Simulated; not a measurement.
# Ag8Se4, PBE: a self-consistent calculation at fixed positions

Program: an electronic-structure code (development build), plane waves with its own PAW datasets. The cell is strained, with displaced atoms. It was generated, and needn't be a real material.

## Input

Lengths are in Å, energies in eV and positions fractional. Keys for the starting density, mixing and convergence are left out.

```yaml
crystal:
  lattice:
    - [6.862609, -0.137804, -0.051533]
    - [-0.153441, 7.942977, -0.174259]
    - [-0.031651, -0.09612, 4.319656]
  atoms:
    - { symbol: Ag, position: [0.416168, 0.998562, 0.016559] }
    - { symbol: Ag, position: [0.594929, 0.988346, 0.516207] }
    - { symbol: Ag, position: [0.360422, 0.494299, 0.969756] }
    - { symbol: Ag, position: [0.627981, 0.500742, 0.523332] }
    - { symbol: Ag, position: [0.110931, 0.211926, 0.013062] }
    - { symbol: Ag, position: [0.87811, 0.763185, 0.532477] }
    - { symbol: Ag, position: [0.145671, 0.776219, 0.983962] }
    - { symbol: Ag, position: [0.878751, 0.228816, 0.471504] }
    - { symbol: Se, position: [0.287483, 0.269745, 0.530691] }
    - { symbol: Se, position: [0.730685, 0.7151, 0.045462] }
    - { symbol: Se, position: [0.298236, 0.73451, 0.458535] }
    - { symbol: Se, position: [0.718826, 0.261627, 0.985444] }
kpoints:
  mp_grid: { grid: [3, 3, 4], shift: [0.5, 0.5, 0.5] }
magnetization:
  spin_polarized: false
scf:
  occupations: { method: fermi_dirac }
  lower_state_search: "off"
hamiltonian:
  pseudopotentials: { kind: paw }
  xc: pbe
basis:
  ecutwfc: 420
```

## Result

- Free energy: -82597.5346 eV per cell, -6883.1279 eV per atom (its zero depends on the PAW datasets)
- Energy extrapolated to zero smearing: -82597.4932 eV per cell
- Valence electrons: 216
- k-points at the start of the run: 18
- Spin: not polarised

Electrons near each atom are the smooth valence density's integral over a sphere (radii in Å: Ag 1.40, Se 1.40). The spheres may overlap, only waves up to 11 Å⁻¹ are summed, and the values aren't ionic charges.

| Atom | Electrons |
|---|---|
| Ag 1 | 18.22 |
| Ag 2 | 18.18 |
| Ag 3 | 18.10 |
| Ag 4 | 18.06 |
| Ag 5 | 18.27 |
| Ag 6 | 18.33 |
| Ag 7 | 18.36 |
| Ag 8 | 18.32 |
| Se 9 | 15.10 |
| Se 10 | 15.16 |
| Se 11 | 15.16 |
| Se 12 | 15.12 |

Long-wave Fourier components of the smooth valence density, as the integral over the cell of the density times exp(-iG·r), in electrons:

| h k l | d, Å | Re | Im |
|---|---|---|---|
| 0 1 0 | 7.932 | 3.26 | 0.99 |
| 1 0 0 | 6.858 | -16.0 | -0.01 |
| 1 -1 0 | 5.293 | 1.38 | 1.52 |
| 1 1 0 | 5.088 | 3.88 | -4.44 |
| 0 0 1 | 4.316 | 0.44 | 2.43 |
| 0 2 0 | 3.966 | -45.4 | -2.99 |
| 0 1 -1 | 3.864 | 0.11 | 2.53 |
| 0 1 1 | 3.722 | 3.99 | -6.16 |
| 1 0 -1 | 3.680 | 1.42 | -27.2 |
| 1 0 1 | 3.627 | 2.91 | -31.5 |
| 1 -2 0 | 3.494 | -73.4 | 5.12 |
| 2 0 0 | 3.429 | -33.6 | 4.31 |
| 1 2 0 | 3.376 | -63.7 | -5.43 |
| 1 -1 1 | 3.374 | 1.65 | -1.03 |

This state isn't known to be the ground state.
